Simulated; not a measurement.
# SSb, r2SCAN: a self-consistent calculation at fixed positions

Program: an electronic-structure code (development build), plane waves with its own PAW datasets. The cell is a known structure type with other elements put in, then strained and with its atoms displaced. It was generated, and needn't be a real material.

## Input

Lengths are in Å, energies in eV and positions fractional. Keys for the starting density, mixing and convergence are left out.

```yaml
crystal:
  lattice:
    - [-0.001912, 3.024329, 3.094113]
    - [3.088538, 0.03759, 3.05461]
    - [3.117681, 3.01397, 0.008447]
  atoms:
    - { symbol: S, position: [0.004055, 0.024642, 0.983909] }
    - { symbol: Sb, position: [0.531724, 0.50884, 0.455666] }
kpoints:
  mp_grid: { grid: [5, 5, 5], shift: [0.0, 0.5, 0.0] }
magnetization:
  spin_polarized: false
scf:
  occupations: { method: gaussian, width: 0.0342 }
  lower_state_search: "off"
hamiltonian:
  pseudopotentials: { kind: paw }
  xc: r2scan
basis:
  ecutwfc: 500
```

## Result

- Free energy: -7404.3898 eV per cell, -3702.1949 eV per atom (its zero depends on the PAW datasets)
- Energy extrapolated to zero smearing: -7404.3892 eV per cell
- Valence electrons: 21
- k-points at the start of the run: 63
- Spin: not polarised

Electrons near each atom are the smooth valence density's integral over a sphere (radii in Å: S 1.32, Sb 1.40). The spheres may overlap, only waves up to 11 Å⁻¹ are summed, and the values aren't ionic charges.

| Atom | Electrons |
|---|---|
| S 1 | 5.05 |
| Sb 2 | 12.73 |

Long-wave Fourier components of the smooth valence density, as its integral over the cell times exp(-iG·r), in electrons:

| h k l | d, Å | Re | Im |
|---|---|---|---|
| 1 0 0 | 3.550 | -6.41 | 1.87 |
| 1 1 1 | 3.548 | -6.62 | -0.49 |
| 0 0 1 | 3.533 | -6.23 | -2.38 |
| 0 1 0 | 3.489 | -6.64 | 0.06 |
| 0 1 1 | 3.104 | 11.5 | 1.83 |
| 1 1 0 | 3.070 | 11.3 | -2.73 |
| 1 0 1 | 3.000 | 11.3 | 0.89 |
| 1 0 -1 | 2.194 | 6.90 | -3.13 |
| 1 2 1 | 2.172 | 7.52 | -0.46 |
| 1 1 2 | 2.167 | 7.21 | 1.93 |
| 2 1 1 | 2.163 | 7.37 | -1.23 |
| 1 -1 0 | 2.147 | 7.34 | -0.77 |
| 0 1 -1 | 2.129 | 6.93 | -2.32 |
| 0 1 2 | 1.871 | -4.25 | -2.57 |

This state isn't known to be the ground state.
